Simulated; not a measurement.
# TmRu3B2, r2SCAN: a self-consistent calculation at fixed positions

Program: an electronic-structure code (development build), plane waves with its own PAW datasets. The cell is a known structure type with other elements put in, at an estimated volume. It was generated, and needn't be a real material.

## Input

Lengths are in Å, energies in eV and positions fractional. Keys for the starting density, mixing and convergence are left out.

```yaml
crystal:
  lattice:
    - [5.457929, 0.0, 0.0]
    - [-2.728965, 4.726706, 0.0]
    - [0.0, 0.0, 2.989694]
  atoms:
    - { symbol: Tm, position: [0.0, 0.0, 0.0] }
    - { symbol: Ru, position: [0.5, 0.0, 0.5] }
    - { symbol: Ru, position: [0.5, 0.5, 0.5] }
    - { symbol: Ru, position: [0.0, 0.5, 0.5] }
    - { symbol: B, position: [0.3333, 0.6667, 0.0] }
    - { symbol: B, position: [0.6666, 0.3333, 0.0] }
kpoints:
  mp_grid: { grid: [4, 4, 6], shift: [0.0, 0.0, 0.0] }
magnetization:
  spin_polarized: false
scf:
  occupations: { method: fermi_dirac, width: 0.0103 }
  lower_state_search: standard
hamiltonian:
  pseudopotentials: { kind: paw }
  xc: r2scan
basis:
  ecutwfc: 500
```

## Result

- Free energy: -30909.6807 eV per cell, -5151.6135 eV per atom (its zero depends on the PAW datasets)
- Energy extrapolated to zero smearing: -30909.6764 eV per cell
- Valence electrons: 77
- k-points at the start of the run: 28
- Spin: not polarised

Electrons near each atom are the smooth valence density's integral over a sphere (radii in Å: Tm 1.40, Ru 1.40, B 1.15). The spheres may overlap, only waves up to 11 Å⁻¹ are summed, and the values aren't ionic charges.

| Atom | Electrons |
|---|---|
| Tm 1 | 20.97 |
| Ru 2 | 15.60 |
| Ru 3 | 15.60 |
| Ru 4 | 15.60 |
| B 5 | 3.20 |
| B 6 | 3.20 |

Long-wave Fourier components of the smooth valence density, as its integral over the cell times exp(-iG·r), in electrons:

| h k l | d, Å | Re | Im |
|---|---|---|---|
| 0 1 0 | 4.727 | 4.16 | 0.00 |
| 1 -1 0 | 4.727 | 4.16 | 0.00 |
| 1 0 0 | 4.727 | 4.16 | 0.00 |
| 0 0 1 | 2.990 | -10.4 | 0.00 |
| 1 -2 0 | 2.729 | 8.22 | 0.00 |
| 1 1 0 | 2.729 | 8.22 | 0.00 |
| 2 -1 0 | 2.729 | 8.22 | 0.00 |
| 0 1 1 | 2.527 | 21.1 | 0.00 |
| 0 1 -1 | 2.527 | 21.1 | 0.00 |
| 1 0 1 | 2.527 | 21.1 | 0.00 |
| 1 0 -1 | 2.527 | 21.1 | 0.00 |
| 1 -1 1 | 2.527 | 21.1 | 0.00 |
| 1 -1 -1 | 2.527 | 21.1 | 0.00 |
| 0 2 0 | 2.363 | 34.7 | 0.00 |

This state isn't known to be the ground state.
